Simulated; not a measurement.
# Tl2Au2P2Se6, PBE: a self-consistent calculation at fixed positions

Program: an electronic-structure code (development build), plane waves with its own PAW datasets. The cell is strained, with displaced atoms. It was generated, and needn't be a real material.

## Input

Lengths are in Å, energies in eV and positions fractional. Keys for the starting density, mixing and convergence are left out.

```yaml
crystal:
  lattice:
    - [6.107495, 3.479279, -0.125091]
    - [6.162855, -3.573818, -0.076784]
    - [-1.795114, -3.463104, -7.245546]
  atoms:
    - { symbol: Tl, position: [0.068829, 0.296844, 0.764187] }
    - { symbol: Tl, position: [0.941557, 0.698721, 0.204559] }
    - { symbol: Au, position: [0.239173, 0.735928, 0.008844] }
    - { symbol: Au, position: [0.74874, 0.232161, 0.017708] }
    - { symbol: P, position: [0.365994, 0.052841, 0.349813] }
    - { symbol: P, position: [0.626417, 0.954908, 0.653804] }
    - { symbol: Se, position: [0.446764, 0.22945, 0.20294] }
    - { symbol: Se, position: [0.580303, 0.764664, 0.790041] }
    - { symbol: Se, position: [0.997869, 0.777976, 0.682796] }
    - { symbol: Se, position: [0.526981, 0.674555, 0.311648] }
    - { symbol: Se, position: [0.008749, 0.197043, 0.317318] }
    - { symbol: Se, position: [0.484755, 0.31589, 0.669243] }
kpoints:
  mp_grid: { grid: [4, 3, 3], shift: [0.0, 0.5, 0.5] }
magnetization:
  spin_polarized: false
scf:
  occupations: { method: gaussian, width: 0.1086 }
  lower_state_search: "off"
hamiltonian:
  pseudopotentials: { kind: paw }
  xc: pbe
basis:
  ecutwfc: 420
```

## Result

- Free energy: -83514.0523 eV per cell, -6959.5044 eV per atom (its zero depends on the PAW datasets)
- Energy extrapolated to zero smearing: -83514.0523 eV per cell
- Valence electrons: 170
- k-points at the start of the run: 19
- Spin: not polarised

Electrons near each atom are the smooth valence density's integral over a sphere (radii in Å: Tl 1.40, Au 1.40, P 1.39, Se 1.40). The spheres may overlap, only waves up to 11 Å⁻¹ are summed, and the values aren't ionic charges.

| Atom | Electrons |
|---|---|
| Tl 1 | 11.12 |
| Tl 2 | 11.13 |
| Au 3 | 17.87 |
| Au 4 | 17.83 |
| P 5 | 5.15 |
| P 6 | 5.47 |
| Se 7 | 15.12 |
| Se 8 | 15.33 |
| Se 9 | 15.19 |
| Se 10 | 15.04 |
| Se 11 | 15.35 |
| Se 12 | 15.02 |

Long-wave Fourier components of the smooth valence density, as its integral over the cell times exp(-iG·r), in electrons:

| h k l | d, Å | Re | Im |
|---|---|---|---|
| 0 0 1 | 7.298 | 17.1 | -3.02 |
| 1 1 0 | 5.975 | 12.9 | 6.11 |
| 0 1 0 | 5.908 | -0.90 | 0.08 |
| 1 0 -1 | 5.798 | 5.10 | -0.29 |
| 0 1 1 | 5.392 | -13.5 | 1.57 |
| 1 0 0 | 5.390 | -10.0 | 1.90 |
| 1 1 -1 | 5.244 | 35.2 | 11.5 |
| 1 1 1 | 4.181 | 8.24 | -1.11 |
| 0 1 -1 | 4.067 | 10.8 | 3.63 |
| 1 0 -2 | 3.996 | 5.25 | -2.01 |
| 0 0 2 | 3.649 | -41.8 | -10.2 |
| 1 0 1 | 3.612 | -3.20 | 2.01 |
| 0 1 2 | 3.588 | -2.99 | 0.73 |
| 1 2 0 | 3.560 | 2.63 | -3.33 |

This state isn't known to be the ground state.
